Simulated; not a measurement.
# Y2Cr2, r2SCAN: a self-consistent calculation at fixed positions

Program: an electronic-structure code (development build), plane waves with its own PAW datasets. The cell is a known structure type with other elements put in, at an estimated volume. It was generated, and needn't be a real material.

## Input

Lengths are in Å, energies in eV and positions fractional. Keys for the starting density, mixing and convergence are left out.

```yaml
crystal:
  lattice:
    - [4.06972023, 0.0, 0.0]
    - [2.03486061, -5.13681644, 0.0]
    - [0.0, 0.0, -3.85308544]
  atoms:
    - { symbol: "Y", position: [0.138, 0.724, 0.75] }
    - { symbol: "Y", position: [0.862, 0.276, 0.25] }
    - { symbol: Cr, position: [0.417, 0.166, 0.75] }
    - { symbol: Cr, position: [0.583, 0.834, 0.25] }
kpoints:
  mp_grid: { grid: [5, 4, 5], shift: [0.5, 0.0, 0.0] }
magnetization:
  spin_polarized: false
scf:
  occupations: { method: gaussian, width: 0.0343 }
  lower_state_search: "off"
hamiltonian:
  pseudopotentials: { kind: paw }
  xc: r2scan
basis:
  ecutwfc: 500
```

## Result

- Free energy: -14480.7498 eV per cell, -3620.1874 eV per atom (its zero depends on the PAW datasets)
- Energy extrapolated to zero smearing: -14480.7478 eV per cell
- Valence electrons: 50
- k-points at the start of the run: 33
- Spin: not polarised

Electrons near each atom are the smooth valence density's integral over a sphere (radii in Å: Y 1.40, Cr 1.40). The spheres may overlap, only waves up to 11 Å⁻¹ are summed, and the values aren't ionic charges.

| Atom | Electrons |
|---|---|
| Y 1 | 9.06 |
| Y 2 | 9.06 |
| Cr 3 | 13.43 |
| Cr 4 | 13.43 |

Long-wave Fourier components of the smooth valence density, as its integral over the cell times exp(-iG·r), in electrons:

| h k l | d, Å | Re | Im |
|---|---|---|---|
| 0 1 0 | 5.137 | 9.56 | 0.00 |
| 1 0 0 | 3.784 | -9.99 | 0.00 |
| 1 1 0 | 3.784 | -9.99 | 0.00 |
| 0 1 1 | 3.082 | 5.78 | 0.00 |
| 0 1 -1 | 3.082 | -5.78 | 0.00 |
| 1 0 1 | 2.700 | 15.5 | 0.00 |
| 1 0 -1 | 2.700 | -15.5 | 0.00 |
| 1 1 1 | 2.700 | -15.5 | 0.00 |
| 1 1 -1 | 2.700 | 15.5 | 0.00 |
| 1 -1 0 | 2.620 | -7.88 | 0.00 |
| 1 2 0 | 2.620 | -7.87 | 0.00 |
| 0 2 0 | 2.568 | -16.3 | 0.00 |
| 1 -1 1 | 2.167 | 17.7 | 0.00 |
| 1 -1 -1 | 2.167 | -17.7 | 0.00 |

This state isn't known to be the ground state.
